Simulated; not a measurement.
# As8O4N8Zn4Ge4, r2SCAN: a self-consistent calculation at fixed positions

Program: an electronic-structure code (development build), plane waves with its own PAW datasets. The cell is a stack of two films. It was generated, and needn't be a real material.

## Input

Lengths are in Å, energies in eV and positions fractional. Keys for the starting density, mixing and convergence are left out.

```yaml
crystal:
  lattice:
    - [6.96543, 0.131879, -0.023458]
    - [0.100664, 5.317135, -0.048783]
    - [-0.038392, -0.104597, 11.676163]
  atoms:
    - { symbol: As, position: [0.933353, 0.406521, 0.170728] }
    - { symbol: As, position: [0.902361, 0.925829, 0.396627] }
    - { symbol: As, position: [0.284935, 0.939022, 0.191903] }
    - { symbol: As, position: [0.265595, 0.453119, 0.402288] }
    - { symbol: As, position: [0.622164, 0.148827, 0.047242] }
    - { symbol: As, position: [0.601967, 0.677304, 0.278274] }
    - { symbol: As, position: [0.608084, 0.694364, 0.056126] }
    - { symbol: As, position: [0.605769, 0.171345, 0.296491] }
    - { symbol: O, position: [0.330893, 0.455249, 0.174005] }
    - { symbol: O, position: [0.347084, 0.935648, 0.403252] }
    - { symbol: O, position: [0.843693, 0.934164, 0.174006] }
    - { symbol: O, position: [0.896793, 0.39935, 0.39817] }
    - { symbol: "N", position: [0.958848, 0.230954, 0.814194] }
    - { symbol: "N", position: [0.204436, 0.071418, 0.592085] }
    - { symbol: "N", position: [0.479075, 0.578412, 0.610357] }
    - { symbol: "N", position: [0.683412, 0.69938, 0.822764] }
    - { symbol: Zn, position: [0.497833, 0.202128, 0.648558] }
    - { symbol: Zn, position: [0.72728, 0.074623, 0.901188] }
    - { symbol: Zn, position: [0.93098, 0.56355, 0.87747] }
    - { symbol: Zn, position: [0.195511, 0.695628, 0.676633] }
    - { symbol: Ge, position: [0.98462, 0.200992, 0.676768] }
    - { symbol: Ge, position: [0.188137, 0.995128, 0.862663] }
    - { symbol: Ge, position: [0.467709, 0.554443, 0.897434] }
    - { symbol: Ge, position: [0.711284, 0.754587, 0.665521] }
    - { symbol: "N", position: [0.464461, 0.215856, 0.817735] }
    - { symbol: "N", position: [0.749194, 0.05262, 0.597831] }
    - { symbol: "N", position: [0.990112, 0.540235, 0.606796] }
    - { symbol: "N", position: [0.220576, 0.679233, 0.828697] }
kpoints:
  mp_grid: { grid: [3, 4, 2], shift: [0.5, 0.5, 0.0] }
magnetization:
  spin_polarized: false
scf:
  occupations: { method: fermi_dirac, width: 0.0194 }
  lower_state_search: "off"
hamiltonian:
  pseudopotentials: { kind: paw }
  xc: r2scan
basis:
  ecutwfc: 500
```

## Result

- Free energy: -74750.6499 eV per cell, -2669.6661 eV per atom (its zero depends on the PAW datasets)
- Energy extrapolated to zero smearing: -74750.6411 eV per cell
- Valence electrons: 288
- k-points at the start of the run: 12
- Spin: not polarised

Electrons near each atom are the smooth valence density's integral over a sphere (radii in Å: As 1.40, O 0.95, N 1.02, Zn 1.40, Ge 1.40). The spheres may overlap, only waves up to 11 Å⁻¹ are summed, and the values aren't ionic charges.

| Atom | Electrons |
|---|---|
| As 1 | 13.45 |
| As 2 | 13.38 |
| As 3 | 13.47 |
| As 4 | 13.24 |
| As 5 | 14.55 |
| As 6 | 13.82 |
| As 7 | 14.23 |
| As 8 | 13.76 |
| O 9 | 5.37 |
| O 10 | 5.33 |
| O 11 | 5.43 |
| O 12 | 5.33 |
| N 13 | 5.22 |
| N 14 | 4.60 |
| N 15 | 4.63 |
| N 16 | 4.99 |
| Zn 17 | 11.59 |
| Zn 18 | 12.22 |
| Zn 19 | 11.62 |
| Zn 20 | 12.20 |
| Ge 21 | 14.32 |
| Ge 22 | 13.42 |
| Ge 23 | 13.54 |
| Ge 24 | 13.65 |
| N 25 | 4.71 |
| N 26 | 4.86 |
| N 27 | 4.71 |
| N 28 | 5.15 |

Long-wave Fourier components of the smooth valence density, as its integral over the cell times exp(-iG·r), in electrons:

| h k l | d, Å | Re | Im |
|---|---|---|---|
| 0 0 1 | 11.675 | 10.4 | 7.99 |
| 1 0 0 | 6.962 | -18.0 | 23.7 |
| 1 0 -1 | 5.995 | -28.1 | 0.02 |
| 1 0 1 | 5.963 | -10.6 | 33.6 |
| 0 0 2 | 5.837 | -37.9 | 4.47 |
| 0 1 0 | 5.314 | 6.51 | 4.63 |
| 0 1 -1 | 4.869 | -0.22 | 4.83 |
| 0 1 1 | 4.804 | -3.99 | 3.25 |
| 1 0 -2 | 4.487 | -13.8 | 3.20 |
| 1 0 2 | 4.460 | 0.35 | 10.5 |
| 1 1 0 | 4.303 | 3.52 | -0.55 |
| 1 -1 0 | 4.149 | -3.28 | 17.2 |
| 1 1 -1 | 4.062 | 6.34 | -23.1 |
| 1 1 1 | 4.014 | 3.32 | -9.62 |

This state isn't known to be the ground state.
